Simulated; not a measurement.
# OsCl6K, PBE: a self-consistent calculation at fixed positions

Program: an electronic-structure code (development build), plane waves with its own PAW datasets. The cell is a known structure type with other elements put in, then strained and with its atoms displaced. It was generated, and needn't be a real material.

## Input

Lengths are in Å, energies in eV and positions fractional. Keys for the starting density, mixing and convergence are left out.

```yaml
crystal:
  lattice:
    - [6.102021, -0.005639, -0.166981]
    - [-0.768268, 6.045202, 0.030493]
    - [-0.925847, -0.853163, 5.833677]
  atoms:
    - { symbol: Os, position: [0.949838, 0.02989, 0.977421] }
    - { symbol: Cl, position: [0.674169, 0.801247, 0.061447] }
    - { symbol: Cl, position: [0.060103, 0.708078, 0.826113] }
    - { symbol: Cl, position: [0.797188, 0.097434, 0.702346] }
    - { symbol: Cl, position: [0.296137, 0.192189, 0.907477] }
    - { symbol: Cl, position: [0.876498, 0.275989, 0.18886] }
    - { symbol: Cl, position: [0.225625, 0.913869, 0.296034] }
    - { symbol: K, position: [0.496733, 0.548542, 0.465112] }
kpoints:
  mp_grid: { grid: [3, 3, 3], shift: [0.5, 0.5, 0.0] }
magnetization:
  spin_polarized: false
scf:
  occupations: { method: gaussian, width: 0.0146 }
  lower_state_search: "off"
hamiltonian:
  pseudopotentials: { kind: paw }
  xc: pbe
basis:
  ecutwfc: 420
```

## Result

- Free energy: -19401.2504 eV per cell, -2425.1563 eV per atom (its zero depends on the PAW datasets)
- Energy extrapolated to zero smearing: -19401.2486 eV per cell
- Valence electrons: 67
- k-points at the start of the run: 14
- Spin: not polarised

Electrons near each atom are the smooth valence density's integral over a sphere (radii in Å: Os 1.40, Cl 1.28, K 1.40). The spheres may overlap, only waves up to 11 Å⁻¹ are summed, and the values aren't ionic charges.

| Atom | Electrons |
|---|---|
| Os 1 | 16.07 |
| Cl 2 | 6.32 |
| Cl 3 | 6.28 |
| Cl 4 | 6.93 |
| Cl 5 | 6.24 |
| Cl 6 | 6.59 |
| Cl 7 | 6.21 |
| K 8 | 7.78 |

Long-wave Fourier components of the smooth valence density, as its integral over the cell times exp(-iG·r), in electrons:

| h k l | d, Å | Re | Im |
|---|---|---|---|
| 0 1 0 | 5.981 | 17.6 | -0.51 |
| 1 0 0 | 5.933 | 13.3 | 5.03 |
| 0 0 1 | 5.808 | 17.9 | 0.98 |
| 1 0 -1 | 4.639 | 18.1 | -0.23 |
| 1 -1 0 | 4.574 | 13.7 | 7.30 |
| 0 1 -1 | 4.503 | 15.9 | -5.86 |
| 1 1 0 | 3.925 | 17.2 | -1.30 |
| 0 1 1 | 3.896 | 17.3 | -0.52 |
| 1 0 1 | 3.789 | 14.9 | 8.32 |
| 1 -1 -1 | 3.672 | 7.83 | 1.12 |
| 1 1 -1 | 3.659 | 10.0 | 4.80 |
| 1 -1 1 | 3.519 | 7.53 | 5.37 |
| 0 2 0 | 2.991 | 3.53 | -7.26 |
| 2 0 0 | 2.966 | 3.65 | 6.55 |

This state isn't known to be the ground state.
